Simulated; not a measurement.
# Cs4Cl4, PBE: a self-consistent calculation at fixed positions

Program: an electronic-structure code (development build), plane waves with its own PAW datasets. The cell is strained, with displaced atoms. It was generated, and needn't be a real material.

## Input

Lengths are in Å, energies in eV and positions fractional. Keys for the starting density, mixing and convergence are left out.

```yaml
crystal:
  lattice:
    - [-3.617399, 3.653367, 7.152087]
    - [3.639412, -3.601219, 7.13702]
    - [3.596297, 3.595184, 0.01854]
  atoms:
    - { symbol: Cs, position: [0.045318, 0.96529, 0.981726] }
    - { symbol: Cs, position: [0.007965, 0.539041, 0.3736] }
    - { symbol: Cs, position: [0.478559, 0.014959, 0.527856] }
    - { symbol: Cs, position: [0.543623, 0.532868, 0.907473] }
    - { symbol: Cl, position: [0.233888, 0.204838, 0.957818] }
    - { symbol: Cl, position: [0.292294, 0.675681, 0.574952] }
    - { symbol: Cl, position: [0.761065, 0.225742, 0.451536] }
    - { symbol: Cl, position: [0.750295, 0.737944, 0.004504] }
kpoints:
  mp_grid: { grid: [2, 2, 4], shift: [0.0, 0.5, 0.5] }
magnetization:
  spin_polarized: false
scf:
  occupations: { method: fermi_dirac }
  lower_state_search: "off"
hamiltonian:
  pseudopotentials: { kind: paw }
  xc: pbe
basis:
  ecutwfc: 420
```

## Result

- Free energy: -27015.4690 eV per cell, -3376.9336 eV per atom (its zero depends on the PAW datasets)
- Energy extrapolated to zero smearing: -27015.4690 eV per cell
- Valence electrons: 64
- k-points at the start of the run: 8
- Spin: not polarised

Electrons near each atom are the smooth valence density's integral over a sphere (radii in Å: Cs 1.40, Cl 1.28). The spheres may overlap, only waves up to 11 Å⁻¹ are summed, and the values aren't ionic charges.

| Atom | Electrons |
|---|---|
| Cs 1 | 6.69 |
| Cs 2 | 6.70 |
| Cs 3 | 6.69 |
| Cs 4 | 6.75 |
| Cl 5 | 6.22 |
| Cl 6 | 6.26 |
| Cl 7 | 6.17 |
| Cl 8 | 6.24 |

Long-wave Fourier components of the smooth valence density, as its integral over the cell times exp(-iG·r), in electrons:

| h k l | d, Å | Re | Im |
|---|---|---|---|
| 1 0 0 | 8.346 | -0.58 | -1.13 |
| 0 1 0 | 8.323 | -0.47 | 3.78 |
| 1 1 0 | 7.144 | -0.10 | -3.05 |
| 1 -1 0 | 5.130 | 1.03 | -2.08 |
| 0 0 1 | 5.085 | 1.56 | 2.95 |
| 1 0 1 | 4.350 | 8.31 | -6.93 |
| 0 1 1 | 4.348 | -0.38 | 4.06 |
| 1 0 -1 | 4.335 | -1.22 | 7.57 |
| 0 1 -1 | 4.330 | 3.54 | 1.40 |
| 2 1 0 | 4.325 | -1.21 | 3.82 |
| 1 2 0 | 4.315 | -4.17 | -0.40 |
| 2 0 0 | 4.173 | -1.61 | -2.14 |
| 0 2 0 | 4.162 | 0.86 | -12.2 |
| 1 1 1 | 4.157 | 0.20 | -1.46 |

This state isn't known to be the ground state.
